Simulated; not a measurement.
# HoO2, revPBE0: a self-consistent calculation at fixed positions

Program: an electronic-structure code (development build), plane waves with its own PAW datasets. The system is an isolated atom, molecule or cluster in a periodic box.

## Input

Lengths are in Å, energies in eV and positions fractional. Keys for the starting density, mixing and convergence are left out.

```yaml
crystal:
  lattice:
    - [12.134612, 0.0, 0.0]
    - [0.0, 12.134612, 0.0]
    - [0.0, 0.0, 12.134612]
  atoms:
    - { symbol: Ho, position: [0.5, 0.5, 0.5] }
    - { symbol: O, position: [0.356381551, 0.582918255, 0.590725952] }
    - { symbol: O, position: [0.643618449, 0.582918255, 0.590725952] }
kpoints:
  mp_grid: { grid: [1, 1, 1], shift: [0, 0, 0] }
magnetization:
  spin_polarized: false
scf:
  occupations: { method: fermi_dirac }
hamiltonian:
  pseudopotentials: { kind: paw }
  xc: revpbe0
basis:
  ecutwfc: 420
```

## Result

- Free energy: -12449.6292 eV per cell, -4149.8764 eV per atom (its zero depends on the PAW datasets)
- Valence electrons: 33
- Spin: not polarised

Electrons near each atom are the smooth valence density's integral over a sphere (radii in Å: Ho 1.40, O 0.95). The spheres may overlap, only waves up to 11 Å⁻¹ are summed, and the values aren't ionic charges.

| Atom | Electrons |
|---|---|
| Ho 1 | 18.73 |
| O 2 | 5.36 |
| O 3 | 5.36 |

Long-wave Fourier components of the smooth valence density, as its integral over the cell times exp(-iG·r), in electrons:

| h k l | d, Å | Re | Im |
|---|---|---|---|
| 0 0 1 | 12.135 | -30.1 | 7.08 |
| 0 1 0 | 12.135 | -30.4 | 6.53 |
| 1 0 0 | 12.135 | -27.2 | 0.00 |
| 0 1 1 | 8.581 | 24.5 | -11.4 |
| 0 1 -1 | 8.581 | 31.3 | 0.62 |
| 1 0 1 | 8.581 | 25.2 | -4.29 |
| 1 0 -1 | 8.581 | 25.2 | 4.29 |
| 1 1 0 | 8.581 | 25.4 | -3.96 |
| 1 -1 0 | 8.581 | 25.4 | 3.95 |
| 1 1 1 | 7.006 | -21.7 | 6.90 |
| 1 1 -1 | 7.006 | -25.8 | -0.37 |
| 1 -1 1 | 7.006 | -25.8 | 0.38 |
| 1 -1 -1 | 7.006 | -21.7 | -6.89 |
| 0 0 2 | 6.067 | 22.9 | -11.0 |

This state isn't known to be the ground state.
